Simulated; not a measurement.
# Fe6Ge6Nb, r2SCAN: a self-consistent calculation at fixed positions

Program: an electronic-structure code (development build), plane waves with its own PAW datasets. The cell is disordered. It was generated, and needn't be a real material.

## Input

Lengths are in Å, energies in eV and positions fractional. Keys for the starting density, mixing and convergence are left out.

```yaml
crystal:
  lattice:
    - [4.533474, 0.085042, -0.457035]
    - [1.084288, 5.889651, -0.461982]
    - [-0.538628, 1.074349, 7.101099]
  atoms:
    - { symbol: Fe, position: [0.466546, 0.936806, 0.526066] }
    - { symbol: Fe, position: [0.684336, 0.141646, 0.787412] }
    - { symbol: Fe, position: [0.105087, 0.471721, 0.194689] }
    - { symbol: Fe, position: [0.576129, 0.478017, 0.068797] }
    - { symbol: Fe, position: [0.302328, 0.165192, 0.006777] }
    - { symbol: Fe, position: [0.317284, 0.817821, 0.207189] }
    - { symbol: Ge, position: [0.407141, 0.830863, 0.846629] }
    - { symbol: Ge, position: [0.747879, 0.531205, 0.761964] }
    - { symbol: Ge, position: [0.261407, 0.470064, 0.769078] }
    - { symbol: Ge, position: [0.392165, 0.55218, 0.482226] }
    - { symbol: Nb, position: [0.930649, 0.286729, 0.495123] }
    - { symbol: Ge, position: [0.774324, 0.877011, 0.106305] }
    - { symbol: Ge, position: [0.015116, 0.820263, 0.592618] }
kpoints:
  mp_grid: { grid: [4, 3, 3], shift: [0.5, 0.0, 0.5] }
magnetization:
  spin_polarized: false
scf:
  occupations: { method: fermi_dirac, width: 0.0917 }
  lower_state_search: "off"
hamiltonian:
  pseudopotentials: { kind: paw }
  xc: r2scan
basis:
  ecutwfc: 500
```

## Result

- Free energy: -57280.8783 eV per cell, -4406.2214 eV per atom (its zero depends on the PAW datasets)
- Energy extrapolated to zero smearing: -57280.6240 eV per cell
- Valence electrons: 193
- k-points at the start of the run: 18
- Spin: not polarised

Electrons near each atom are the smooth valence density's integral over a sphere (radii in Å: Fe 1.40, Ge 1.40, Nb 1.40). The spheres may overlap, only waves up to 11 Å⁻¹ are summed, and the values aren't ionic charges.

| Atom | Electrons |
|---|---|
| Fe 1 | 15.97 |
| Fe 2 | 15.87 |
| Fe 3 | 15.86 |
| Fe 4 | 15.92 |
| Fe 5 | 15.90 |
| Fe 6 | 15.97 |
| Ge 7 | 13.75 |
| Ge 8 | 13.78 |
| Ge 9 | 13.98 |
| Ge 10 | 13.70 |
| Nb 11 | 11.27 |
| Ge 12 | 13.19 |
| Ge 13 | 13.49 |

Long-wave Fourier components of the smooth valence density, as its integral over the cell times exp(-iG·r), in electrons:

| h k l | d, Å | Re | Im |
|---|---|---|---|
| 0 0 1 | 7.064 | 11.4 | 15.1 |
| 0 1 0 | 5.851 | -11.1 | 15.0 |
| 0 1 1 | 4.734 | 6.63 | -6.04 |
| 1 0 0 | 4.382 | -27.9 | -17.0 |
| 0 1 -1 | 4.309 | -11.2 | -13.7 |
| 1 0 -1 | 4.080 | 2.78 | 11.0 |
| 1 1 0 | 3.946 | 0.78 | -3.71 |
| 1 1 -1 | 3.608 | -6.31 | -4.40 |
| 0 0 2 | 3.532 | 1.34 | -26.5 |
| 1 0 1 | 3.447 | -28.4 | -7.44 |
| 1 1 1 | 3.302 | -17.5 | 5.39 |
| 1 -1 0 | 3.188 | -17.5 | 13.4 |
| 0 1 2 | 3.160 | 31.2 | -7.18 |
| 1 -1 -1 | 3.135 | 9.34 | -7.18 |

This state isn't known to be the ground state.
